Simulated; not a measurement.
# In2Se4, a composed functional: a self-consistent calculation at fixed positions

Program: an electronic-structure code (development build), plane waves with its own PAW datasets. The cell is a known structure type with other elements put in, then strained and with its atoms displaced. It was generated, and needn't be a real material.

## Input

Lengths are in Å, energies in eV and positions fractional. Keys for the starting density, mixing and convergence are left out.

```yaml
crystal:
  lattice:
    - [5.000756, -0.026753, 0.058246]
    - [-0.032656, 6.002004, -0.01067]
    - [0.044335, -0.006654, 3.848097]
  atoms:
    - { symbol: In, position: [0.978538, 0.987265, 0.011038] }
    - { symbol: In, position: [0.497425, 0.496779, 0.492507] }
    - { symbol: Se, position: [0.187475, 0.387869, 0.999631] }
    - { symbol: Se, position: [0.812844, 0.619577, 0.974762] }
    - { symbol: Se, position: [0.695239, 0.115905, 0.510936] }
    - { symbol: Se, position: [0.290763, 0.870394, 0.493056] }
kpoints:
  mp_grid: { grid: [4, 3, 5], shift: [0.5, 0.0, 0.5] }
magnetization:
  spin_polarized: false
scf:
  occupations: { method: fermi_dirac }
  lower_state_search: "off"
hamiltonian:
  pseudopotentials: { kind: paw }
  xc: { exchange: { rpw86: 0.75, rpbe: 0.25 }, correlation: lyp }
basis:
  ecutwfc: 420
```

## Result

- Free energy: -33242.4809 eV per cell, -5540.4135 eV per atom (its zero depends on the PAW datasets)
- Energy extrapolated to zero smearing: -33242.4267 eV per cell
- Valence electrons: 90
- k-points at the start of the run: 30
- Spin: not polarised

Electrons near each atom are the smooth valence density's integral over a sphere (radii in Å: In 1.40, Se 1.40). The spheres may overlap, only waves up to 11 Å⁻¹ are summed, and the values aren't ionic charges.

| Atom | Electrons |
|---|---|
| In 1 | 11.92 |
| In 2 | 11.88 |
| Se 3 | 15.36 |
| Se 4 | 15.45 |
| Se 5 | 15.39 |
| Se 6 | 15.36 |

Long-wave Fourier components of the smooth valence density, as its integral over the cell times exp(-iG·r), in electrons:

| h k l | d, Å | Re | Im |
|---|---|---|---|
| 0 1 0 | 6.002 | -0.86 | 2.04 |
| 1 0 0 | 5.000 | 2.33 | 0.83 |
| 1 -1 0 | 3.862 | 4.40 | 0.63 |
| 0 0 1 | 3.847 | -0.21 | 1.25 |
| 1 1 0 | 3.821 | 6.75 | 3.77 |
| 0 1 -1 | 3.244 | -17.0 | 1.66 |
| 0 1 1 | 3.234 | -17.6 | -0.88 |
| 1 0 1 | 3.084 | 27.6 | 1.71 |
| 1 0 -1 | 3.015 | 32.5 | 0.92 |
| 0 2 0 | 3.001 | 18.1 | 1.43 |
| 1 -1 1 | 2.753 | 25.8 | 0.25 |
| 1 1 1 | 2.732 | -28.1 | -1.34 |
| 1 -1 -1 | 2.699 | 23.5 | 1.15 |
| 1 1 -1 | 2.690 | -27.2 | 3.15 |

This state isn't known to be the ground state.
